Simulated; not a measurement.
# AgO2In, a composed functional: a self-consistent calculation at fixed positions

Program: an electronic-structure code (development build), plane waves with its own PAW datasets. The cell is a slab in vacuum. It was generated, and needn't be a real material.

## Input

Lengths are in Å, energies in eV and positions fractional. Keys for the starting density, mixing and convergence are left out.

```yaml
crystal:
  lattice:
    - [3.423006, 0.0, 0.0]
    - [-2.059263, 6.369247, 0.0]
    - [0.0, 0.0, 14.798129]
  atoms:
    - { symbol: Ag, position: [0.157451, 0.975304, 0.055303] }
    - { symbol: O, position: [0.297453, 0.3132, 0.079593] }
    - { symbol: O, position: [0.004615, 0.637318, 0.050955] }
    - { symbol: In, position: [0.916468, 0.444891, 0.145473] }
kpoints:
  mp_grid: { grid: [6, 3, 1], shift: [0.0, 0.0, 0.0] }
magnetization:
  spin_polarized: false
scf:
  occupations: { method: methfessel_paxton, width: 0.2282 }
  lower_state_search: "off"
hamiltonian:
  pseudopotentials: { kind: paw }
  xc: { exchange: r2scan, correlation: pbe }
basis:
  ecutwfc: 500
```

## Result

- Free energy: -14346.4140 eV per cell, -3586.6035 eV per atom (its zero depends on the PAW datasets)
- Energy extrapolated to zero smearing: -14346.4143 eV per cell
- Valence electrons: 44
- k-points at the start of the run: 10
- Spin: not polarised

Electrons near each atom are the smooth valence density's integral over a sphere (radii in Å: Ag 1.40, O 0.95, In 1.40). The spheres may overlap, only waves up to 11 Å⁻¹ are summed, and the values aren't ionic charges.

| Atom | Electrons |
|---|---|
| Ag 1 | 17.90 |
| O 2 | 5.58 |
| O 3 | 5.60 |
| In 4 | 11.77 |

Long-wave Fourier components of the smooth valence density, as its integral over the cell times exp(-iG·r), in electrons:

| h k l | d, Å | Re | Im |
|---|---|---|---|
| 0 0 1 | 14.798 | 36.2 | -20.9 |
| 0 0 2 | 7.399 | 18.5 | -30.8 |
| 0 1 0 | 6.369 | 0.46 | -1.98 |
| 0 1 1 | 5.850 | 0.71 | 4.28 |
| 0 1 -1 | 5.850 | 7.01 | -4.76 |
| 0 0 3 | 4.933 | 2.25 | -28.0 |
| 0 1 2 | 4.827 | 6.91 | 6.32 |
| 0 1 -2 | 4.827 | 13.8 | 0.52 |
| 0 1 3 | 3.900 | 12.3 | 1.35 |
| 0 1 -3 | 3.900 | 13.7 | 10.5 |
| 0 0 4 | 3.700 | -5.83 | -19.1 |
| 1 -1 0 | 3.347 | -0.78 | -16.8 |
| 1 -1 1 | 3.265 | -4.62 | -12.1 |
| 1 -1 -1 | 3.265 | 7.73 | -18.2 |

This state isn't known to be the ground state.
